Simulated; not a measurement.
# Be3F6, PBE: a self-consistent calculation at fixed positions

Program: an electronic-structure code (development build), plane waves with its own PAW datasets. The cell is a slab in vacuum. It was generated, and needn't be a real material.

## Input

Lengths are in Å, energies in eV and positions fractional. Keys for the starting density, mixing and convergence are left out.

```yaml
crystal:
  lattice:
    - [5.001733, 0.0, 0.0]
    - [-0.004606, -5.461373, 0.0]
    - [0.0, 0.0, 14.240313]
  atoms:
    - { symbol: Be, position: [0.794856, 0.981318, 0.17939] }
    - { symbol: Be, position: [0.549889, 0.334734, 0.032071] }
    - { symbol: Be, position: [0.324729, 0.668699, 0.18555] }
    - { symbol: F, position: [0.367186, 0.48691, 0.103139] }
    - { symbol: F, position: [0.074567, 0.830267, 0.150287] }
    - { symbol: F, position: [0.716612, 0.15731, 0.093936] }
    - { symbol: F, position: [0.287914, 0.486648, 0.266334] }
    - { symbol: F, position: [0.542089, 0.832071, 0.204943] }
    - { symbol: F, position: [0.868023, 0.152447, 0.27541] }
kpoints:
  mp_grid: { grid: [4, 4, 1], shift: [0.0, 0.0, 0.0] }
magnetization:
  spin_polarized: false
scf:
  occupations: { method: fermi_dirac, width: 0.0117 }
  lower_state_search: "off"
hamiltonian:
  pseudopotentials: { kind: paw }
  xc: pbe
basis:
  ecutwfc: 420
```

## Result

- Free energy: -5133.3792 eV per cell, -570.3755 eV per atom (its zero depends on the PAW datasets)
- Energy extrapolated to zero smearing: -5133.3759 eV per cell
- Valence electrons: 48
- k-points at the start of the run: 10
- Spin: not polarised

Electrons near each atom are the smooth valence density's integral over a sphere (radii in Å: Be 1.31, F 0.96). The spheres may overlap, only waves up to 11 Å⁻¹ are summed, and the values aren't ionic charges.

| Atom | Electrons |
|---|---|
| Be 1 | 4.37 |
| Be 2 | 2.98 |
| Be 3 | 6.26 |
| F 4 | 6.77 |
| F 5 | 6.78 |
| F 6 | 6.78 |
| F 7 | 6.67 |
| F 8 | 6.86 |
| F 9 | 6.60 |

Long-wave Fourier components of the smooth valence density, as its integral over the cell times exp(-iG·r), in electrons:

| h k l | d, Å | Re | Im |
|---|---|---|---|
| 0 0 1 | 14.240 | 18.4 | -38.1 |
| 0 0 2 | 7.120 | -17.4 | -21.9 |
| 0 1 0 | 5.461 | 0.73 | -0.28 |
| 0 1 1 | 5.099 | 2.01 | -0.62 |
| 0 1 -1 | 5.099 | -1.14 | 1.86 |
| 1 0 0 | 5.002 | -4.26 | -0.99 |
| 0 0 3 | 4.747 | -10.7 | 1.89 |
| 1 0 1 | 4.719 | -5.84 | 2.50 |
| 1 0 -1 | 4.719 | -2.61 | -1.86 |
| 0 1 2 | 4.333 | 3.17 | -6.16 |
| 0 1 -2 | 4.333 | -6.68 | -2.06 |
| 1 0 2 | 4.093 | -2.00 | 6.88 |
| 1 0 -2 | 4.093 | -0.58 | -2.21 |
| 1 -1 0 | 3.690 | -1.88 | 18.3 |

This state isn't known to be the ground state.
